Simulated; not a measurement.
# CoCl, a composed functional: a self-consistent calculation at fixed positions

Program: an electronic-structure code (development build), plane waves with its own PAW datasets. The cell is a known structure type with other elements put in, at an estimated volume. It was generated, and needn't be a real material.

## Input

Lengths are in Å, energies in eV and positions fractional. Keys for the starting density, mixing and convergence are left out.

```yaml
crystal:
  lattice:
    - [0.0, 2.71057059, 2.71057059]
    - [2.71057059, 0.0, 2.71057059]
    - [2.71057059, 2.71057059, 0.0]
  atoms:
    - { symbol: Co, position: [0.0, 0.0, 0.0], spin: -1.51 }
    - { symbol: Cl, position: [0.5, 0.5, 0.5], spin: 0.6 }
kpoints:
  mp_grid: { grid: [4, 4, 4], shift: [0, 0, 0] }
magnetization:
  spin_polarized: true
scf:
  occupations: { method: gaussian, width: 0.0108 }
hamiltonian:
  pseudopotentials: { kind: paw }
  xc:
    exchange: pbe
    correlation: pbe
    exx: [{ coeff: 0.2, omega: 1.099 }, { coeff: 0.101 }]
basis:
  ecutwfc: 420
```

## Result

The hybrid ran on the mesh above. Its free energy and density were then corrected to a 6×6×6 mesh, by adding the change that a PBE run showed between the two meshes.

- Free energy: -6205.0987 eV per cell, -3102.5494 eV per atom (its zero depends on the PAW datasets)
- Valence electrons: 24
- k-points at the start of the run: 8
- Spin: collinear
- Total spin moment of the cell: about -2.0 μB

Electrons near each atom are the smooth valence density's integral over a sphere (radii in Å: Co 1.39, Cl 1.28). The spheres may overlap, only waves up to 11 Å⁻¹ are summed, and the values aren't ionic charges. The spin moments are the program's own, from other spheres that don't overlap.

| Atom | Electrons | Spin moment, μB |
|---|---|---|
| Co 1 | 15.93 | -1.93 |
| Cl 2 | 6.19 | -0.04 |

Long-wave Fourier components of the smooth valence density, as its integral over the cell times exp(-iG·r), in electrons:

| h k l | d, Å | Re | Im |
|---|---|---|---|
| 1 1 1 | 3.130 | 9.18 | 0.00 |
| 0 0 1 | 3.130 | 9.18 | 0.00 |
| 0 1 0 | 3.130 | 9.18 | 0.00 |
| 1 0 0 | 3.130 | 9.18 | 0.00 |
| 0 1 1 | 2.711 | 14.9 | 0.00 |
| 1 0 1 | 2.711 | 14.9 | 0.00 |
| 1 1 0 | 2.711 | 14.9 | 0.00 |
| 1 1 2 | 1.917 | 10.6 | 0.00 |
| 1 2 1 | 1.917 | 10.6 | 0.00 |
| 1 -1 0 | 1.917 | 10.6 | 0.00 |
| 2 1 1 | 1.917 | 10.6 | 0.00 |
| 0 1 -1 | 1.917 | 10.6 | 0.00 |
| 1 0 -1 | 1.917 | 10.6 | 0.00 |
| 0 1 2 | 1.635 | 7.53 | 0.00 |

This state isn't known to be the ground state.
